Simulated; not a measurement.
# Pd3Tl3Ce3, PBE: a self-consistent calculation at fixed positions

Program: an electronic-structure code (development build), plane waves with its own PAW datasets. The cell is strained, with displaced atoms. It was generated, and needn't be a real material.

## Input

Lengths are in Å, energies in eV and positions fractional. Keys for the starting density, mixing and convergence are left out.

```yaml
crystal:
  lattice:
    - [7.759464, 0.017852, -0.02738]
    - [-3.864272, 6.681781, 0.0523]
    - [-0.01384, 0.022536, 3.895723]
  atoms:
    - { symbol: Pd, position: [0.00272, 0.006694, 0.495278] }
    - { symbol: Tl, position: [0.281485, 0.035372, 0.969204] }
    - { symbol: Tl, position: [0.755021, 0.791413, 0.927647] }
    - { symbol: Tl, position: [0.001718, 0.20325, 0.017909] }
    - { symbol: Pd, position: [0.436631, 0.732211, 0.92931] }
    - { symbol: Pd, position: [0.675781, 0.368779, 0.981586] }
    - { symbol: Ce, position: [0.576112, 0.000516, 0.437345] }
    - { symbol: Ce, position: [0.423537, 0.409928, 0.532835] }
    - { symbol: Ce, position: [0.023407, 0.584141, 0.518893] }
kpoints:
  mp_grid: { grid: [3, 3, 5], shift: [0.5, 0.5, 0.0] }
magnetization:
  spin_polarized: false
scf:
  occupations: { method: fermi_dirac }
  lower_state_search: "off"
hamiltonian:
  pseudopotentials: { kind: paw }
  xc: pbe
basis:
  ecutwfc: 420
```

## Result

- Free energy: -74978.4519 eV per cell, -8330.9391 eV per atom (its zero depends on the PAW datasets)
- Energy extrapolated to zero smearing: -74978.1178 eV per cell
- Valence electrons: 129
- k-points at the start of the run: 23
- Spin: not polarised

Electrons near each atom are the smooth valence density's integral over a sphere (radii in Å: Pd 1.40, Tl 1.40, Ce 1.40). The spheres may overlap, only waves up to 11 Å⁻¹ are summed, and the values aren't ionic charges.

| Atom | Electrons |
|---|---|
| Pd 1 | 17.73 |
| Tl 2 | 11.54 |
| Tl 3 | 11.82 |
| Tl 4 | 11.67 |
| Pd 5 | 17.74 |
| Pd 6 | 17.36 |
| Ce 7 | 9.52 |
| Ce 8 | 9.42 |
| Ce 9 | 9.27 |

Long-wave Fourier components of the smooth valence density, as its integral over the cell times exp(-iG·r), in electrons:

| h k l | d, Å | Re | Im |
|---|---|---|---|
| 1 0 0 | 6.726 | -4.31 | 6.70 |
| 1 -1 0 | 6.699 | 12.7 | 2.80 |
| 0 1 0 | 6.690 | 13.8 | 0.81 |
| 0 0 1 | 3.896 | 18.5 | 11.3 |
| 2 -1 0 | 3.880 | 20.0 | -0.02 |
| 1 1 0 | 3.875 | 16.6 | -17.8 |
| 1 -2 0 | 3.859 | 31.9 | 9.30 |
| 1 -1 -1 | 3.385 | -5.95 | -2.72 |
| 0 1 1 | 3.384 | -14.9 | -3.09 |
| 1 0 -1 | 3.371 | -19.1 | 13.0 |
| 1 0 1 | 3.370 | -18.2 | 1.75 |
| 2 0 0 | 3.363 | 18.3 | 0.20 |
| 1 -1 1 | 3.350 | -7.95 | 3.39 |
| 0 1 -1 | 3.350 | 0.81 | 3.99 |

This state isn't known to be the ground state.
